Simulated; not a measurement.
# Nd2Cs2O4, LDA +U: a self-consistent calculation at fixed positions

Program: an electronic-structure code (development build), plane waves with its own PAW datasets. The cell is a known structure type with other elements put in, at an estimated volume. It was generated, and needn't be a real material.

## Input

Lengths are in Å, energies in eV and positions fractional. Keys for the starting density, mixing and convergence are left out.

```yaml
crystal:
  lattice:
    - [1.84754994, 1.06668366, 6.62911006]
    - [-1.84754994, 3.20005099, 0.0]
    - [1.84754994, 5.33341832, -6.62911006]
  atoms:
    - { symbol: Nd, position: [0.0, 0.5, 0.5], spin: 3.0 }
    - { symbol: Nd, position: [0.5, 0.5, 0.0], spin: 3.0 }
    - { symbol: Cs, position: [0.0, 0.0, 0.0], spin: 0.0 }
    - { symbol: Cs, position: [0.5, 0.0, 0.5], spin: 0.0 }
    - { symbol: O, position: [0.44, 0.22, 0.78], spin: 0.0 }
    - { symbol: O, position: [0.94, 0.22, 0.28], spin: 0.0 }
    - { symbol: O, position: [0.06, 0.78, 0.72], spin: 0.0 }
    - { symbol: O, position: [0.56, 0.78, 0.22], spin: 0.0 }
kpoints:
  mp_grid: { grid: [4, 6, 3], shift: [0.0, 0.0, 0.5] }
magnetization:
  spin_polarized: true
scf:
  occupations: { method: gaussian, width: 0.0147 }
hamiltonian:
  pseudopotentials: { kind: paw }
  xc: lda
  hubbard:
    projectors: all-electron-ortho-atomic
    sites:
      - { species: Nd, l: f, u_eff: 2.93 }
      - { species: O, l: p, u_eff: 0.0 }
    v: [{ species: [Nd, O], l: [f, p], v: 0.49, r_cut: 2.859 }]
basis:
  ecutwfc: 420
```

## Result

- Free energy: -27528.0467 eV per cell, -3441.0058 eV per atom (its zero depends on the PAW datasets)
- Energy extrapolated to zero smearing: -27528.0467 eV per cell
- Valence electrons: 70
- k-points at the start of the run: 28
- Spin: collinear
- Total spin moment of the cell: about 6.0 μB

Electrons near each atom are the smooth valence density's integral over a sphere (radii in Å: Nd 1.40, Cs 1.40, O 0.95). The spheres may overlap, only waves up to 11 Å⁻¹ are summed, and the values aren't ionic charges. The spin moments are the program's own, from other spheres that don't overlap.

| Atom | Electrons | Spin moment, μB |
|---|---|---|
| Nd 1 | 11.62 | 2.90 |
| Nd 2 | 11.62 | 2.90 |
| Cs 3 | 6.72 | 0.00 |
| Cs 4 | 6.72 | 0.00 |
| O 5 | 5.61 | -0.04 |
| O 6 | 5.61 | -0.04 |
| O 7 | 5.61 | -0.04 |
| O 8 | 5.61 | -0.04 |

Long-wave Fourier components of the smooth valence density, as the integral over the cell of the density times exp(-iG·r), in electrons:

| h k l | d, Å | Re | Im |
|---|---|---|---|
| 1 0 -1 | 6.629 | -21.9 | 0.00 |
| 2 0 -2 | 3.315 | 13.6 | 0.00 |
| 0 1 0 | 3.159 | -3.79 | 0.00 |
| 0 1 2 | 3.159 | -3.79 | 0.00 |
| 1 0 1 | 3.159 | -3.79 | 0.00 |
| 1 -1 -1 | 3.046 | 2.36 | 0.00 |
| 1 1 1 | 3.046 | 2.36 | 0.00 |
| 0 0 2 | 3.046 | 2.36 | 0.00 |
| 1 1 -1 | 2.691 | 28.4 | 0.00 |
| 1 -1 -3 | 2.691 | 28.4 | 0.00 |
| 2 0 0 | 2.691 | 28.4 | 0.00 |
| 2 -1 -2 | 2.493 | 6.12 | 0.00 |
| 2 1 0 | 2.493 | 6.12 | 0.00 |
| 1 0 -3 | 2.493 | 6.12 | 0.00 |

This state isn't known to be the ground state. An open f shell has many self-consistent states, and a run often ends in a higher one.
